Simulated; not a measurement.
# Ba2P4Zn4, PBE: a self-consistent calculation at fixed positions

Program: an electronic-structure code (development build), plane waves with its own PAW datasets. The cell is strained, with displaced atoms. It was generated, and needn't be a real material.

## Input

Lengths are in Å, energies in eV and positions fractional. Keys for the starting density, mixing and convergence are left out.

```yaml
crystal:
  lattice:
    - [-2.091683, 2.08111, 6.58549]
    - [4.165121, -0.025915, 0.00233]
    - [-0.051831, 8.157515, 0.034968]
  atoms:
    - { symbol: Ba, position: [0.988173, 0.006843, 0.002679] }
    - { symbol: Ba, position: [0.999455, 0.011428, 0.504331] }
    - { symbol: P, position: [0.723452, 0.355659, 0.317236] }
    - { symbol: P, position: [0.715371, 0.369909, 0.825775] }
    - { symbol: P, position: [0.283602, 0.633653, 0.181974] }
    - { symbol: P, position: [0.277275, 0.640358, 0.67302] }
    - { symbol: Zn, position: [0.50553, 0.244855, 0.62401] }
    - { symbol: Zn, position: [0.495901, 0.244982, 0.121035] }
    - { symbol: Zn, position: [0.502911, 0.754384, 0.86667] }
    - { symbol: Zn, position: [0.493308, 0.750016, 0.378417] }
kpoints:
  mp_grid: { grid: [3, 5, 3], shift: [0.0, 0.0, 0.0] }
magnetization:
  spin_polarized: false
scf:
  occupations: { method: fermi_dirac }
  lower_state_search: "off"
hamiltonian:
  pseudopotentials: { kind: paw }
  xc: pbe
basis:
  ecutwfc: 420
```

## Result

- Free energy: -28204.5416 eV per cell, -2820.4542 eV per atom (its zero depends on the PAW datasets)
- Energy extrapolated to zero smearing: -28204.5298 eV per cell
- Valence electrons: 88
- k-points at the start of the run: 23
- Spin: not polarised

Electrons near each atom are the smooth valence density's integral over a sphere (radii in Å: Ba 1.40, P 1.39, Zn 1.40). The spheres may overlap, only waves up to 11 Å⁻¹ are summed, and the values aren't ionic charges.

| Atom | Electrons |
|---|---|
| Ba 1 | 7.31 |
| Ba 2 | 7.32 |
| P 3 | 4.50 |
| P 4 | 4.56 |
| P 5 | 4.53 |
| P 6 | 4.53 |
| Zn 7 | 11.27 |
| Zn 8 | 11.32 |
| Zn 9 | 11.28 |
| Zn 10 | 11.32 |

Long-wave Fourier components of the smooth valence density, as its integral over the cell times exp(-iG·r), in electrons:

| h k l | d, Å | Re | Im |
|---|---|---|---|
| 0 0 1 | 7.772 | -0.47 | 0.57 |
| 1 0 0 | 6.578 | -31.7 | 0.43 |
| 1 0 1 | 5.999 | -0.59 | 0.26 |
| 1 0 -1 | 4.404 | 1.02 | 1.29 |
| 0 1 0 | 3.972 | 3.43 | -0.59 |
| 1 -1 0 | 3.969 | 1.70 | 1.02 |
| 1 0 2 | 3.905 | 2.81 | -0.11 |
| 0 0 2 | 3.886 | 2.91 | -0.54 |
| 1 -1 1 | 3.693 | 0.80 | -0.62 |
| 0 1 1 | 3.657 | -0.48 | -0.40 |
| 0 1 -1 | 3.428 | 0.58 | -0.86 |
| 2 0 1 | 3.425 | 1.60 | 1.27 |
| 1 -1 -1 | 3.396 | 0.82 | -0.67 |
| 2 0 0 | 3.289 | 34.9 | 0.88 |

This state isn't known to be the ground state.
